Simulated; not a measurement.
# Mg6Ir2, r2SCAN: a self-consistent calculation at fixed positions

Program: an electronic-structure code (development build), plane waves with its own PAW datasets. The cell is a known structure type with other elements put in, at an estimated volume. It was generated, and needn't be a real material.

## Input

Lengths are in Å, energies in eV and positions fractional. Keys for the starting density, mixing and convergence are left out.

```yaml
crystal:
  lattice:
    - [4.56154406, 0.0, 0.0]
    - [-2.28077203, 3.95041532, 0.0]
    - [0.0, 0.0, 8.31695267]
  atoms:
    - { symbol: Mg, position: [0.3333, 0.6667, 0.583] }
    - { symbol: Mg, position: [0.6666, 0.3333, 0.083] }
    - { symbol: Mg, position: [0.3333, 0.6667, 0.917] }
    - { symbol: Mg, position: [0.6667, 0.3334, 0.417] }
    - { symbol: Ir, position: [0.0, 0.0, 0.25] }
    - { symbol: Ir, position: [0.0, 0.0, 0.75] }
    - { symbol: Mg, position: [0.3333, 0.6667, 0.25] }
    - { symbol: Mg, position: [0.6666, 0.3333, 0.75] }
kpoints:
  mp_grid: { grid: [5, 5, 2], shift: [0.0, 0.0, 0.5] }
magnetization:
  spin_polarized: false
scf:
  occupations: { method: fermi_dirac }
  lower_state_search: "off"
hamiltonian:
  pseudopotentials: { kind: paw }
  xc: r2scan
basis:
  ecutwfc: 500
```

## Result

- Free energy: -35455.0718 eV per cell, -4431.8840 eV per atom (its zero depends on the PAW datasets)
- Energy extrapolated to zero smearing: -35454.9827 eV per cell
- Valence electrons: 94
- k-points at the start of the run: 25
- Spin: not polarised

Electrons near each atom are the smooth valence density's integral over a sphere (radii in Å: Mg 1.40, Ir 1.40). The spheres may overlap, only waves up to 11 Å⁻¹ are summed, and the values aren't ionic charges.

| Atom | Electrons |
|---|---|
| Mg 1 | 8.98 |
| Mg 2 | 8.98 |
| Mg 3 | 8.98 |
| Mg 4 | 8.98 |
| Ir 5 | 15.87 |
| Ir 6 | 15.88 |
| Mg 7 | 9.32 |
| Mg 8 | 9.32 |

Long-wave Fourier components of the smooth valence density, as its integral over the cell times exp(-iG·r), in electrons:

| h k l | d, Å | Re | Im |
|---|---|---|---|
| 0 0 2 | 4.159 | -25.8 | 0.00 |
| 0 1 0 | 3.950 | 1.30 | 0.00 |
| 1 0 0 | 3.950 | 1.29 | -0.01 |
| 1 -1 0 | 3.950 | 1.29 | -0.01 |
| 0 1 1 | 3.568 | 0.08 | 0.00 |
| 0 1 -1 | 3.568 | -0.07 | 0.00 |
| 1 0 1 | 3.568 | -0.07 | 0.00 |
| 1 0 -1 | 3.568 | 0.07 | 0.00 |
| 1 -1 1 | 3.568 | 0.07 | 0.00 |
| 1 -1 -1 | 3.568 | -0.07 | 0.00 |
| 0 1 2 | 2.864 | -18.9 | 0.00 |
| 0 1 -2 | 2.864 | -18.9 | 0.00 |
| 1 0 2 | 2.864 | -18.9 | 0.00 |
| 1 0 -2 | 2.864 | -18.9 | 0.00 |

This state isn't known to be the ground state.
